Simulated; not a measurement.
# IBi2PrO4, a composed functional: a self-consistent calculation at fixed positions

Program: an electronic-structure code (development build), plane waves with its own PAW datasets. The cell is a known structure type with other elements put in, at an estimated volume. It was generated, and needn't be a real material.

## Input

Lengths are in Å, energies in eV and positions fractional. Keys for the starting density, mixing and convergence are left out.

```yaml
crystal:
  lattice:
    - [3.962415, 0.0, 0.0]
    - [0.0, 3.962415, 0.0]
    - [0.0, 0.0, 9.71821]
  atoms:
    - { symbol: I, position: [0.0, 0.0, 0.5] }
    - { symbol: Bi, position: [0.5, 0.5, 0.7416] }
    - { symbol: Bi, position: [0.5, 0.5, 0.2584] }
    - { symbol: Pr, position: [0.0, 0.0, 0.0], spin: 2.0 }
    - { symbol: O, position: [0.5, 0.0, 0.858] }
    - { symbol: O, position: [0.0, 0.5, 0.858] }
    - { symbol: O, position: [0.5, 0.0, 0.142] }
    - { symbol: O, position: [0.0, 0.5, 0.142] }
kpoints:
  mp_grid: { grid: [5, 5, 2], shift: [0.5, 0.5, 0.0] }
magnetization:
  spin_polarized: true
scf:
  occupations: { method: gaussian, width: 0.1644 }
hamiltonian:
  pseudopotentials: { kind: paw }
  xc:
    exchange: { pbe: { weight: 1.0, kappa: 0.491, mu: 0.1951 } }
    correlation: pbe
basis:
  ecutwfc: 420
```

## Result

- Free energy: -41320.6819 eV per cell, -5165.0852 eV per atom (its zero depends on the PAW datasets)
- Energy extrapolated to zero smearing: -41320.6169 eV per cell
- Valence electrons: 84
- k-points at the start of the run: 26 (the crystal's symmetry wasn't imposed)
- Spin: collinear
- Total spin moment of the cell: about 1.9 μB

Electrons near each atom are the smooth valence density's integral over a sphere (radii in Å: I 1.40, Bi 1.40, Pr 1.40, O 0.95). The spheres may overlap, only waves up to 11 Å⁻¹ are summed, and the values aren't ionic charges. The spin moments are the program's own, from other spheres that don't overlap.

| Atom | Electrons | Spin moment, μB |
|---|---|---|
| I 1 | 15.09 | 0.00 |
| Bi 2 | 12.67 | 0.00 |
| Bi 3 | 12.67 | 0.00 |
| Pr 4 | 10.50 | 1.77 |
| O 5 | 5.66 | -0.01 |
| O 6 | 5.66 | -0.01 |
| O 7 | 5.66 | -0.01 |
| O 8 | 5.66 | -0.01 |

Long-wave Fourier components of the smooth valence density, as its integral over the cell times exp(-iG·r), in electrons:

| h k l | d, Å | Re | Im |
|---|---|---|---|
| 0 0 1 | 9.718 | 9.00 | 0.00 |
| 0 0 2 | 4.859 | -4.18 | 0.00 |
| 0 1 0 | 3.962 | 0.34 | 0.00 |
| 1 0 0 | 3.962 | 0.34 | 0.00 |
| 0 1 1 | 3.669 | -3.49 | 0.00 |
| 0 1 -1 | 3.669 | -3.49 | 0.00 |
| 1 0 1 | 3.669 | -3.49 | 0.00 |
| 1 0 -1 | 3.669 | -3.49 | 0.00 |
| 0 0 3 | 3.239 | -18.8 | 0.00 |
| 0 1 2 | 3.071 | 32.1 | 0.00 |
| 0 1 -2 | 3.071 | 32.1 | 0.00 |
| 1 0 2 | 3.071 | 32.1 | 0.00 |
| 1 0 -2 | 3.071 | 32.1 | 0.00 |
| 1 1 0 | 2.802 | 11.9 | 0.00 |

This state isn't known to be the ground state. An open f shell has many self-consistent states, and a run often ends in a higher one.
